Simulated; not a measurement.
# Na4Cd2Ga2, PBE: a self-consistent calculation at fixed positions

Program: an electronic-structure code (development build), plane waves with its own PAW datasets. The cell is a known structure type with other elements put in, then strained and with its atoms displaced. It was generated, and needn't be a real material.

## Input

Lengths are in Å, energies in eV and positions fractional. Keys for the starting density, mixing and convergence are left out.

```yaml
crystal:
  lattice:
    - [4.720852, -0.02776, 0.040641]
    - [-2.384467, 4.17637, -0.050642]
    - [0.08235, -0.070943, 9.740752]
  atoms:
    - { symbol: Na, position: [0.339531, 0.664911, 0.416592] }
    - { symbol: Na, position: [0.672873, 0.334549, 0.921463] }
    - { symbol: Na, position: [0.331578, 0.671605, 0.07898] }
    - { symbol: Na, position: [0.671746, 0.338027, 0.585674] }
    - { symbol: Cd, position: [0.997609, 0.99909, 0.246226] }
    - { symbol: Cd, position: [0.991665, 0.002415, 0.748903] }
    - { symbol: Ga, position: [0.317158, 0.65705, 0.753848] }
    - { symbol: Ga, position: [0.659827, 0.333198, 0.24931] }
kpoints:
  mp_grid: { grid: [5, 4, 2], shift: [0.0, 0.5, 0.0] }
magnetization:
  spin_polarized: false
scf:
  occupations: { method: fermi_dirac }
  lower_state_search: "off"
hamiltonian:
  pseudopotentials: { kind: paw }
  xc: pbe
basis:
  ecutwfc: 420
```

## Result

- Free energy: -30021.2225 eV per cell, -3752.6528 eV per atom (its zero depends on the PAW datasets)
- Energy extrapolated to zero smearing: -30021.1560 eV per cell
- Valence electrons: 102
- k-points at the start of the run: 20
- Spin: not polarised

Electrons near each atom are the smooth valence density's integral over a sphere (radii in Å: Na 1.40, Cd 1.40, Ga 1.40). The spheres may overlap, only waves up to 11 Å⁻¹ are summed, and the values aren't ionic charges.

| Atom | Electrons |
|---|---|
| Na 1 | 8.30 |
| Na 2 | 8.31 |
| Na 3 | 8.32 |
| Na 4 | 8.31 |
| Cd 5 | 18.79 |
| Cd 6 | 18.79 |
| Ga 7 | 11.93 |
| Ga 8 | 11.93 |

Long-wave Fourier components of the smooth valence density, as its integral over the cell times exp(-iG·r), in electrons:

| h k l | d, Å | Re | Im |
|---|---|---|---|
| 0 0 1 | 9.739 | 0.99 | 0.09 |
| 0 0 2 | 4.870 | -40.2 | -0.73 |
| 0 1 0 | 4.162 | 5.97 | -0.28 |
| 1 -1 0 | 4.126 | 6.39 | 0.93 |
| 1 0 0 | 4.086 | 7.35 | 0.71 |
| 0 1 -1 | 3.847 | 5.12 | 0.93 |
| 1 -1 1 | 3.830 | -7.00 | -1.02 |
| 0 1 1 | 3.807 | -4.44 | -0.56 |
| 1 0 1 | 3.778 | 5.27 | 1.29 |
| 1 -1 -1 | 3.770 | 5.54 | 0.86 |
| 1 0 -1 | 3.758 | -4.61 | -1.83 |
| 0 0 3 | 3.246 | -0.03 | -0.02 |
| 0 1 -2 | 3.187 | -24.4 | 1.76 |
| 1 -1 2 | 3.183 | -26.9 | -1.17 |

This state isn't known to be the ground state.
